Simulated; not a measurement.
# Pt2La2Rb2S6, a composed functional: a self-consistent calculation at fixed positions

Program: an electronic-structure code (development build), plane waves with its own PAW datasets. The cell is a known structure type with other elements put in, at an estimated volume. It was generated, and needn't be a real material.

## Input

Lengths are in Å, energies in eV and positions fractional. Keys for the starting density, mixing and convergence are left out.

```yaml
crystal:
  lattice:
    - [4.101188, 0.0, 0.0]
    - [2.050594, -7.270695, 0.0]
    - [0.0, 0.0, -10.514049]
  atoms:
    - { symbol: Pt, position: [0.45505, 0.0899, 0.25] }
    - { symbol: Pt, position: [0.54495, 0.9101, 0.75] }
    - { symbol: La, position: [0.0, 0.0, 0.5] }
    - { symbol: La, position: [0.0, 0.0, 0.0] }
    - { symbol: Rb, position: [0.74088, 0.51824, 0.25] }
    - { symbol: Rb, position: [0.25912, 0.48176, 0.75] }
    - { symbol: S, position: [0.0605, 0.879, 0.25] }
    - { symbol: S, position: [0.9395, 0.121, 0.75] }
    - { symbol: S, position: [0.3762, 0.2476, 0.4609] }
    - { symbol: S, position: [0.6238, 0.7524, 0.9609] }
    - { symbol: S, position: [0.6238, 0.7524, 0.5391] }
    - { symbol: S, position: [0.3762, 0.2476, 0.0391] }
kpoints:
  mp_grid: { grid: [5, 3, 2], shift: [0.5, 0.5, 0.5] }
magnetization:
  spin_polarized: false
scf:
  occupations: { method: fermi_dirac }
  lower_state_search: "off"
hamiltonian:
  pseudopotentials: { kind: paw }
  xc:
    exchange: { pbe: { weight: 1.0, kappa: 0.686, mu: 0.1495 } }
    correlation: pbe
basis:
  ecutwfc: 420
```

## Result

- Free energy: -48957.5258 eV per cell, -4079.7938 eV per atom (its zero depends on the PAW datasets)
- Energy extrapolated to zero smearing: -48957.3266 eV per cell
- Valence electrons: 112
- k-points at the start of the run: 8
- Spin: not polarised

Electrons near each atom are the smooth valence density's integral over a sphere (radii in Å: Pt 1.40, La 1.40, Rb 1.40, S 1.32). The spheres may overlap, only waves up to 11 Å⁻¹ are summed, and the values aren't ionic charges.

| Atom | Electrons |
|---|---|
| Pt 1 | 16.82 |
| Pt 2 | 16.82 |
| La 3 | 8.36 |
| La 4 | 8.36 |
| Rb 5 | 7.45 |
| Rb 6 | 7.45 |
| S 7 | 5.32 |
| S 8 | 5.32 |
| S 9 | 5.31 |
| S 10 | 5.31 |
| S 11 | 5.31 |
| S 12 | 5.31 |

Long-wave Fourier components of the smooth valence density, as its integral over the cell times exp(-iG·r), in electrons:

| h k l | d, Å | Re | Im |
|---|---|---|---|
| 0 1 0 | 7.271 | 38.4 | 0.00 |
| 0 1 1 | 5.980 | -13.2 | 0.00 |
| 0 1 -1 | 5.980 | 13.2 | 0.00 |
| 0 0 2 | 5.257 | -20.9 | 0.00 |
| 0 1 2 | 4.260 | -4.51 | 0.00 |
| 0 1 -2 | 4.260 | -4.51 | 0.00 |
| 1 0 0 | 3.947 | -18.1 | 0.00 |
| 1 1 0 | 3.947 | -18.1 | 0.00 |
| 1 0 1 | 3.695 | -1.65 | 0.00 |
| 1 0 -1 | 3.695 | 1.65 | 0.00 |
| 1 1 1 | 3.695 | 1.65 | 0.00 |
| 1 1 -1 | 3.695 | -1.65 | 0.00 |
| 0 2 0 | 3.635 | 17.9 | 0.00 |
| 0 2 1 | 3.436 | -17.6 | 0.00 |

This state isn't known to be the ground state.
